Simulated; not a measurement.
# Ca2H6SnO6, a composed functional: a self-consistent calculation at fixed positions

Program: an electronic-structure code (development build), plane waves with its own PAW datasets. The cell is a known structure type with other elements put in, at an estimated volume. It was generated, and needn't be a real material.

## Input

Lengths are in Å, energies in eV and positions fractional. Keys for the starting density, mixing and convergence are left out.

```yaml
crystal:
  lattice:
    - [3.052408, 1.762313, 4.852595]
    - [-3.052408, 1.762313, 4.852595]
    - [0.0, -3.524615, 4.852595]
  atoms:
    - { symbol: Ca, position: [0.3322, 0.3322, 0.3322] }
    - { symbol: Ca, position: [0.6678, 0.6678, 0.6678] }
    - { symbol: H, position: [0.410708, 0.174656, 0.858802] }
    - { symbol: H, position: [0.858802, 0.410708, 0.174656] }
    - { symbol: H, position: [0.174656, 0.858802, 0.410708] }
    - { symbol: H, position: [0.589292, 0.825344, 0.141198] }
    - { symbol: H, position: [0.141198, 0.589292, 0.825344] }
    - { symbol: H, position: [0.825344, 0.141198, 0.589292] }
    - { symbol: Sn, position: [0.0, 0.0, 0.0] }
    - { symbol: O, position: [0.3692, 0.0837, 0.7886] }
    - { symbol: O, position: [0.7886, 0.3692, 0.0837] }
    - { symbol: O, position: [0.0837, 0.7886, 0.3692] }
    - { symbol: O, position: [0.6308, 0.9163, 0.2114] }
    - { symbol: O, position: [0.2114, 0.6308, 0.9163] }
    - { symbol: O, position: [0.9163, 0.2114, 0.6308] }
kpoints:
  mp_grid: { grid: [4, 4, 4], shift: [0.0, 0.0, 0.0] }
magnetization:
  spin_polarized: false
scf:
  occupations: { method: gaussian, width: 0.1148 }
  lower_state_search: "off"
hamiltonian:
  pseudopotentials: { kind: paw }
  xc: { exchange: { rpbe: 0.34, rpw86: 0.66 }, correlation: lyp }
basis:
  ecutwfc: 420
```

## Result

- Free energy: -13256.5398 eV per cell, -883.7693 eV per atom (its zero depends on the PAW datasets)
- Energy extrapolated to zero smearing: -13256.5395 eV per cell
- Valence electrons: 76
- k-points at the start of the run: 14
- Spin: not polarised

Electrons near each atom are the smooth valence density's integral over a sphere (radii in Å: Ca 1.40, H 0.66, Sn 1.40, O 0.95). The spheres may overlap, only waves up to 11 Å⁻¹ are summed, and the values aren't ionic charges.

| Atom | Electrons |
|---|---|
| Ca 1 | 8.47 |
| Ca 2 | 8.47 |
| H 3 | 0.99 |
| H 4 | 0.99 |
| H 5 | 0.99 |
| H 6 | 0.99 |
| H 7 | 0.99 |
| H 8 | 0.99 |
| Sn 9 | 12.66 |
| O 10 | 5.86 |
| O 11 | 5.86 |
| O 12 | 5.86 |
| O 13 | 5.86 |
| O 14 | 5.86 |
| O 15 | 5.86 |

Long-wave Fourier components of the smooth valence density, as its integral over the cell times exp(-iG·r), in electrons:

| h k l | d, Å | Re | Im |
|---|---|---|---|
| 0 1 0 | 4.969 | 8.46 | 0.00 |
| 1 0 0 | 4.969 | 8.46 | 0.00 |
| 0 0 1 | 4.969 | 8.46 | 0.00 |
| 1 1 1 | 4.853 | 23.6 | 0.00 |
| 0 1 1 | 4.278 | 6.02 | 0.00 |
| 1 0 1 | 4.278 | 6.02 | 0.00 |
| 1 1 0 | 4.278 | 6.02 | 0.00 |
| 1 -1 0 | 3.052 | 5.70 | 0.00 |
| 0 1 -1 | 3.052 | 5.70 | 0.00 |
| 1 0 -1 | 3.052 | 5.70 | 0.00 |
| 1 1 2 | 2.998 | 0.12 | 0.00 |
| 1 2 1 | 2.998 | 0.12 | 0.00 |
| 2 1 1 | 2.998 | 0.12 | 0.00 |
| 1 -1 1 | 2.601 | -2.82 | 0.00 |

This state isn't known to be the ground state.
